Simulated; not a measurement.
# O2ErRb, PBE: a self-consistent calculation at fixed positions

Program: an electronic-structure code (development build), plane waves with its own PAW datasets. The cell is strained, with displaced atoms. It was generated, and needn't be a real material.

## Input

Lengths are in Å, energies in eV and positions fractional. Keys for the starting density, mixing and convergence are left out.

```yaml
crystal:
  lattice:
    - [3.495425, -0.167484, -0.03516]
    - [-1.892758, 3.252602, -0.013024]
    - [-1.861964, 1.073792, 6.658008]
  atoms:
    - { symbol: O, position: [0.214133, 0.78325, 0.669434] }
    - { symbol: O, position: [0.787098, 0.230551, 0.317117] }
    - { symbol: Er, position: [0.517774, 0.4884, 0.495171] }
    - { symbol: Rb, position: [0.943286, 0.955659, 0.995172] }
kpoints:
  mp_grid: { grid: [6, 6, 3], shift: [0.0, 0.0, 0.0] }
magnetization:
  spin_polarized: false
scf:
  occupations: { method: fermi_dirac }
  lower_state_search: "off"
hamiltonian:
  pseudopotentials: { kind: paw }
  xc: pbe
basis:
  ecutwfc: 420
```

## Result

- Free energy: -16492.6150 eV per cell, -4123.1538 eV per atom (its zero depends on the PAW datasets)
- Energy extrapolated to zero smearing: -16492.3328 eV per cell
- Valence electrons: 43
- k-points at the start of the run: 56
- Spin: not polarised

Electrons near each atom are the smooth valence density's integral over a sphere (radii in Å: O 0.95, Er 1.40, Rb 1.40). The spheres may overlap, only waves up to 11 Å⁻¹ are summed, and the values aren't ionic charges.

| Atom | Electrons |
|---|---|
| O 1 | 5.61 |
| O 2 | 5.59 |
| Er 3 | 20.03 |
| Rb 4 | 7.50 |

Long-wave Fourier components of the smooth valence density, as its integral over the cell times exp(-iG·r), in electrons:

| h k l | d, Å | Re | Im |
|---|---|---|---|
| 0 0 1 | 6.649 | -17.6 | -0.60 |
| 0 0 2 | 3.324 | 14.2 | 0.72 |
| 1 -1 -1 | 3.144 | -9.48 | 3.39 |
| 0 1 0 | 3.129 | -9.03 | 0.07 |
| 1 -1 0 | 3.021 | 10.0 | -2.68 |
| 0 1 1 | 2.992 | 9.62 | 2.77 |
| 1 0 0 | 2.893 | -8.26 | 2.95 |
| 1 0 -1 | 2.838 | 8.99 | -0.35 |
| 0 1 -1 | 2.694 | 23.8 | 0.86 |
| 1 -1 -2 | 2.691 | 24.0 | -3.53 |
| 1 0 1 | 2.500 | 21.6 | 0.40 |
| 1 -1 1 | 2.475 | -3.56 | 2.75 |
| 0 1 2 | 2.451 | -4.25 | -0.45 |
| 1 0 -2 | 2.397 | -4.56 | 2.53 |

This state isn't known to be the ground state.
